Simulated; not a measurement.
# Cd9Ce3, PBE: a self-consistent calculation at fixed positions

Program: an electronic-structure code (development build), plane waves with its own PAW datasets. The cell is a known structure type with other elements put in, then strained and with its atoms displaced. It was generated, and needn't be a real material.

## Input

Lengths are in Å, energies in eV and positions fractional. Keys for the starting density, mixing and convergence are left out.

```yaml
crystal:
  lattice:
    - [3.034168, 5.065001, -0.002798]
    - [-3.022104, 5.058036, -0.003842]
    - [-0.002296, -3.380679, 9.842141]
  atoms:
    - { symbol: Cd, position: [0.576843, 0.080702, 0.256414] }
    - { symbol: Cd, position: [0.590633, 0.564239, 0.256637] }
    - { symbol: Cd, position: [0.060205, 0.603574, 0.246619] }
    - { symbol: Cd, position: [0.376948, 0.917611, 0.737567] }
    - { symbol: Cd, position: [0.925888, 0.428266, 0.754635] }
    - { symbol: Cd, position: [0.456277, 0.389242, 0.748373] }
    - { symbol: Cd, position: [0.334492, 0.359953, 0.985674] }
    - { symbol: Cd, position: [0.67465, 0.648445, 0.014885] }
    - { symbol: Ce, position: [0.149137, 0.136388, 0.438527] }
    - { symbol: Ce, position: [0.861755, 0.855237, 0.577697] }
    - { symbol: Ce, position: [0.010199, 0.028661, 0.998318] }
    - { symbol: Cd, position: [0.505483, 0.507093, 0.508419] }
kpoints:
  mp_grid: { grid: [4, 4, 2], shift: [0.5, 0.5, 0.0] }
magnetization:
  spin_polarized: false
scf:
  occupations: { method: fermi_dirac }
  lower_state_search: "off"
hamiltonian:
  pseudopotentials: { kind: paw }
  xc: pbe
basis:
  ecutwfc: 420
```

## Result

- Free energy: -94018.6604 eV per cell, -7834.8884 eV per atom (its zero depends on the PAW datasets)
- Energy extrapolated to zero smearing: -94018.1710 eV per cell
- Valence electrons: 216
- k-points at the start of the run: 16
- Spin: not polarised

Electrons near each atom are the smooth valence density's integral over a sphere (radii in Å: Cd 1.40, Ce 1.40). The spheres may overlap, only waves up to 11 Å⁻¹ are summed, and the values aren't ionic charges.

| Atom | Electrons |
|---|---|
| Cd 1 | 18.78 |
| Cd 2 | 18.81 |
| Cd 3 | 18.79 |
| Cd 4 | 18.82 |
| Cd 5 | 18.82 |
| Cd 6 | 18.84 |
| Cd 7 | 18.78 |
| Cd 8 | 18.80 |
| Ce 9 | 9.28 |
| Ce 10 | 9.30 |
| Ce 11 | 9.23 |
| Cd 12 | 18.83 |

Long-wave Fourier components of the smooth valence density, as its integral over the cell times exp(-iG·r), in electrons:

| h k l | d, Å | Re | Im |
|---|---|---|---|
| 0 0 1 | 9.840 | 7.93 | 2.03 |
| 1 0 0 | 5.123 | -42.4 | 2.13 |
| 0 1 0 | 5.112 | -47.9 | -1.08 |
| 1 1 -1 | 4.990 | -40.6 | -2.69 |
| 0 0 2 | 4.920 | -33.1 | -2.75 |
| 1 0 -1 | 4.907 | -14.2 | 0.27 |
| 0 1 -1 | 4.899 | -22.7 | -2.31 |
| 1 1 0 | 4.786 | -6.00 | -3.57 |
| 1 0 1 | 4.251 | 19.2 | 0.28 |
| 0 1 1 | 4.244 | 8.85 | -1.80 |
| 1 1 -2 | 4.177 | 17.3 | -1.76 |
| 1 0 -2 | 3.904 | -3.32 | -3.22 |
| 0 1 -2 | 3.901 | -11.2 | 1.37 |
| 1 1 1 | 3.840 | 0.79 | 5.34 |

This state isn't known to be the ground state.
